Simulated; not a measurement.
# SLa, PBE0: a self-consistent calculation at fixed positions

Program: an electronic-structure code (development build), plane waves with its own PAW datasets. The cell is a known structure type with other elements put in, at an estimated volume. It was generated, and needn't be a real material.

## Input

Lengths are in Å, energies in eV and positions fractional. Keys for the starting density, mixing and convergence are left out.

```yaml
crystal:
  lattice:
    - [0.0, 2.844997, 2.844997]
    - [2.844997, 0.0, 2.844997]
    - [2.844997, 2.844997, 0.0]
  atoms:
    - { symbol: S, position: [0.0, 0.0, 0.0] }
    - { symbol: La, position: [0.5, 0.5, 0.5] }
kpoints:
  mp_grid: { grid: [3, 3, 3], shift: [0, 0, 0] }
magnetization:
  spin_polarized: false
scf:
  occupations: { method: fermi_dirac }
hamiltonian:
  pseudopotentials: { kind: paw }
  xc: pbe0
basis:
  ecutwfc: 420
```

## Result

The hybrid ran on the mesh above. Its free energy and density were then corrected to a 6×6×6 mesh, by adding the change that a PBE run showed between the two meshes.

- Free energy: -7160.6373 eV per cell, -3580.3187 eV per atom (its zero depends on the PAW datasets)
- Valence electrons: 17
- k-points at the start of the run: 4
- Spin: not polarised

Electrons near each atom are the smooth valence density's integral over a sphere (radii in Å: S 1.32, La 1.40). The spheres may overlap, only waves up to 11 Å⁻¹ are summed, and the values aren't ionic charges.

| Atom | Electrons |
|---|---|
| S 1 | 5.56 |
| La 2 | 8.28 |

Long-wave Fourier components of the smooth valence density, as its integral over the cell times exp(-iG·r), in electrons:

| h k l | d, Å | Re | Im |
|---|---|---|---|
| 0 0 1 | 3.285 | -1.52 | 0.00 |
| 0 1 0 | 3.285 | -1.52 | 0.00 |
| 1 0 0 | 3.285 | -1.52 | 0.00 |
| 1 1 1 | 3.285 | -1.52 | 0.00 |
| 0 1 1 | 2.845 | 6.04 | 0.00 |
| 1 0 1 | 2.845 | 6.04 | 0.00 |
| 1 1 0 | 2.845 | 6.04 | 0.00 |
| 1 2 1 | 2.012 | 2.24 | 0.00 |
| 2 1 1 | 2.012 | 2.24 | 0.00 |
| 0 1 -1 | 2.012 | 2.24 | 0.00 |
| 1 0 -1 | 2.012 | 2.24 | 0.00 |
| 1 1 2 | 2.012 | 2.24 | 0.00 |
| 1 -1 0 | 2.012 | 2.24 | 0.00 |
| 0 1 2 | 1.716 | -0.39 | 0.00 |

A later search on this cell and these settings reached a state 14 meV per atom lower, so the state above isn't the ground state.
